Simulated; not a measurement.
# Te4Be4Mn2, PBE: a self-consistent calculation at fixed positions

Program: an electronic-structure code (development build), plane waves with its own PAW datasets. The cell is a known structure type with other elements put in, at an estimated volume. It was generated, and needn't be a real material.

## Input

Lengths are in Å, energies in eV and positions fractional. Keys for the starting density, mixing and convergence are left out.

```yaml
crystal:
  lattice:
    - [0.0, 0.0, 5.818081]
    - [6.330221, 0.0, 0.0]
    - [3.165111, 5.97003, -2.909041]
  atoms:
    - { symbol: Te, position: [0.8911, 0.31, 0.7822] }
    - { symbol: Te, position: [0.1089, 0.69, 0.2178] }
    - { symbol: Te, position: [0.6089, 0.0922, 0.2178] }
    - { symbol: Te, position: [0.3911, 0.9078, 0.7822] }
    - { symbol: Be, position: [0.1445, 0.1835, 0.289] }
    - { symbol: Be, position: [0.8555, 0.8165, 0.711] }
    - { symbol: Be, position: [0.3555, 0.4725, 0.711] }
    - { symbol: Be, position: [0.6445, 0.5275, 0.289] }
    - { symbol: Mn, position: [0.25, 0.0, 0.0] }
    - { symbol: Mn, position: [0.75, 0.0, 0.0] }
kpoints:
  mp_grid: { grid: [4, 3, 3], shift: [0.0, 0.0, 0.5] }
magnetization:
  spin_polarized: false
scf:
  occupations: { method: fermi_dirac }
  lower_state_search: "off"
hamiltonian:
  pseudopotentials: { kind: paw }
  xc: pbe
basis:
  ecutwfc: 420
```

## Result

- Free energy: -36079.6652 eV per cell, -3607.9665 eV per atom (its zero depends on the PAW datasets)
- Energy extrapolated to zero smearing: -36079.5474 eV per cell
- Valence electrons: 102
- k-points at the start of the run: 14
- Spin: not polarised

Electrons near each atom are the smooth valence density's integral over a sphere (radii in Å: Te 1.40, Be 1.31, Mn 1.40). The spheres may overlap, only waves up to 11 Å⁻¹ are summed, and the values aren't ionic charges.

| Atom | Electrons |
|---|---|
| Te 1 | 14.29 |
| Te 2 | 14.29 |
| Te 3 | 14.29 |
| Te 4 | 14.29 |
| Be 5 | 1.16 |
| Be 6 | 1.16 |
| Be 7 | 1.16 |
| Be 8 | 1.16 |
| Mn 9 | 15.38 |
| Mn 10 | 15.38 |

Long-wave Fourier components of the smooth valence density, as its integral over the cell times exp(-iG·r), in electrons:

| h k l | d, Å | Re | Im |
|---|---|---|---|
| 0 0 1 | 5.970 | 36.7 | 0.00 |
| 0 1 0 | 5.593 | 37.8 | 0.00 |
| 0 1 1 | 5.593 | 37.8 | 0.00 |
| 1 1 -1 | 3.480 | -37.2 | 0.00 |
| 1 -1 0 | 3.480 | -37.2 | 0.00 |
| 1 1 1 | 3.480 | 37.2 | 0.00 |
| 1 -1 -2 | 3.480 | 37.2 | 0.00 |
| 0 1 -1 | 3.369 | 17.6 | 0.00 |
| 0 1 2 | 3.369 | 17.6 | 0.00 |
| 0 2 1 | 3.165 | -11.3 | 0.00 |
| 0 0 2 | 2.985 | -14.6 | 0.00 |
| 2 0 -1 | 2.909 | 17.3 | 0.00 |
| 0 2 0 | 2.796 | 14.4 | 0.00 |
| 0 2 2 | 2.796 | 14.4 | 0.00 |

This state isn't known to be the ground state.
